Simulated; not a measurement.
# Sn4La4, a composed functional: a self-consistent calculation at fixed positions

Program: an electronic-structure code (development build), plane waves with its own PAW datasets. The cell is a known structure type with other elements put in, then strained and with its atoms displaced. It was generated, and needn't be a real material.

## Input

Lengths are in Å, energies in eV and positions fractional. Keys for the starting density, mixing and convergence are left out.

```yaml
crystal:
  lattice:
    - [4.617106, 0.020202, -0.024962]
    - [2.278053, -6.897226, -0.016026]
    - [0.036932, -0.003474, -6.924064]
  atoms:
    - { symbol: Sn, position: [0.38196, 0.196835, 0.427732] }
    - { symbol: Sn, position: [0.603637, 0.79405, 0.942777] }
    - { symbol: Sn, position: [0.603855, 0.800236, 0.563903] }
    - { symbol: Sn, position: [0.420671, 0.184503, 0.053997] }
    - { symbol: La, position: [0.048913, 0.905867, 0.244515] }
    - { symbol: La, position: [0.942423, 0.09881, 0.741317] }
    - { symbol: La, position: [0.22118, 0.554058, 0.751388] }
    - { symbol: La, position: [0.768893, 0.456898, 0.253733] }
kpoints:
  mp_grid: { grid: [4, 3, 3], shift: [0.5, 0.5, 0.5] }
magnetization:
  spin_polarized: false
scf:
  occupations: { method: fermi_dirac, width: 0.0222 }
  lower_state_search: "off"
hamiltonian:
  pseudopotentials: { kind: paw }
  xc: { exchange: b88, correlation: lyp }
basis:
  ecutwfc: 420
```

## Result

- Free energy: -49241.2802 eV per cell, -6155.1600 eV per atom (its zero depends on the PAW datasets)
- Energy extrapolated to zero smearing: -49241.2744 eV per cell
- Valence electrons: 100
- k-points at the start of the run: 18
- Spin: not polarised

Electrons near each atom are the smooth valence density's integral over a sphere (radii in Å: Sn 1.40, La 1.40). The spheres may overlap, only waves up to 11 Å⁻¹ are summed, and the values aren't ionic charges.

| Atom | Electrons |
|---|---|
| Sn 1 | 12.63 |
| Sn 2 | 12.64 |
| Sn 3 | 12.62 |
| Sn 4 | 12.63 |
| La 5 | 8.34 |
| La 6 | 8.32 |
| La 7 | 8.31 |
| La 8 | 8.30 |

Long-wave Fourier components of the smooth valence density, as the integral over the cell of the density times exp(-iG·r), in electrons:

| h k l | d, Å | Re | Im |
|---|---|---|---|
| 0 0 1 | 6.924 | 0.44 | -0.37 |
| 0 1 0 | 6.907 | 14.0 | 1.01 |
| 0 1 1 | 4.893 | -11.6 | -0.11 |
| 0 1 -1 | 4.887 | 12.7 | 1.21 |
| 1 0 0 | 4.390 | -19.6 | 1.03 |
| 1 1 0 | 4.367 | -20.2 | -0.66 |
| 1 0 1 | 3.724 | -3.27 | 1.74 |
| 1 1 1 | 3.711 | 0.62 | 1.91 |
| 1 0 -1 | 3.691 | -0.36 | 0.77 |
| 1 1 -1 | 3.676 | 0.20 | 0.89 |
| 0 0 2 | 3.462 | 6.56 | 0.35 |
| 0 2 0 | 3.454 | -17.3 | -2.87 |
| 1 -1 0 | 3.275 | 11.9 | -0.40 |
| 1 2 0 | 3.246 | 11.1 | 0.71 |

This state isn't known to be the ground state.
